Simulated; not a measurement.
# PdRb2Br6, BLYP: a self-consistent calculation at fixed positions

Program: an electronic-structure code (development build), plane waves with its own PAW datasets. The cell is strained, with displaced atoms. It was generated, and needn't be a real material.

## Input

Lengths are in Å, energies in eV and positions fractional. Keys for the starting density, mixing and convergence are left out.

```yaml
crystal:
  lattice:
    - [-0.037423, 5.062078, 5.063815]
    - [4.926001, -0.040678, 5.06707]
    - [4.939887, 5.079219, -0.054564]
  atoms:
    - { symbol: Pd, position: [0.006118, 0.98606, 0.969776] }
    - { symbol: Rb, position: [0.295242, 0.228515, 0.260523] }
    - { symbol: Rb, position: [0.750066, 0.706038, 0.728661] }
    - { symbol: Br, position: [0.73576, 0.235968, 0.314385] }
    - { symbol: Br, position: [0.270534, 0.791158, 0.227057] }
    - { symbol: Br, position: [0.202175, 0.72597, 0.765882] }
    - { symbol: Br, position: [0.765718, 0.322659, 0.713508] }
    - { symbol: Br, position: [0.270315, 0.22293, 0.781143] }
    - { symbol: Br, position: [0.731835, 0.709971, 0.237226] }
kpoints:
  mp_grid: { grid: [3, 3, 3], shift: [0.0, 0.5, 0.0] }
magnetization:
  spin_polarized: false
scf:
  occupations: { method: fermi_dirac }
  lower_state_search: "off"
hamiltonian:
  pseudopotentials: { kind: paw }
  xc: blyp
basis:
  ecutwfc: 420
```

## Result

- Free energy: -30321.6899 eV per cell, -3369.0767 eV per atom (its zero depends on the PAW datasets)
- Energy extrapolated to zero smearing: -30321.6266 eV per cell
- Valence electrons: 78
- k-points at the start of the run: 14
- Spin: not polarised

Electrons near each atom are the smooth valence density's integral over a sphere (radii in Å: Pd 1.40, Rb 1.40, Br 1.40). The spheres may overlap, only waves up to 11 Å⁻¹ are summed, and the values aren't ionic charges.

| Atom | Electrons |
|---|---|
| Pd 1 | 17.13 |
| Rb 2 | 7.46 |
| Rb 3 | 7.52 |
| Br 4 | 5.99 |
| Br 5 | 6.01 |
| Br 6 | 6.16 |
| Br 7 | 6.10 |
| Br 8 | 6.02 |
| Br 9 | 6.00 |

Long-wave Fourier components of the smooth valence density, as its integral over the cell times exp(-iG·r), in electrons:

| h k l | d, Å | Re | Im |
|---|---|---|---|
| 0 0 1 | 5.856 | 13.5 | 3.15 |
| 0 1 0 | 5.835 | 12.9 | 1.38 |
| 1 0 0 | 5.832 | 13.4 | -0.01 |
| 1 1 1 | 5.773 | 13.6 | 3.25 |
| 1 1 0 | 5.092 | 11.2 | -3.63 |
| 1 0 1 | 5.091 | 11.9 | 1.70 |
| 0 1 1 | 4.951 | 11.9 | 2.23 |
| 0 1 -1 | 3.621 | 16.2 | 5.09 |
| 2 1 1 | 3.580 | 14.7 | 5.93 |
| 1 0 -1 | 3.568 | 15.4 | -10.6 |
| 1 -1 0 | 3.558 | 14.8 | -9.00 |
| 1 1 2 | 3.541 | 13.4 | 9.21 |
| 1 2 1 | 3.532 | 13.3 | -1.17 |
| 1 1 -1 | 3.080 | 10.1 | -1.26 |

This state isn't known to be the ground state.
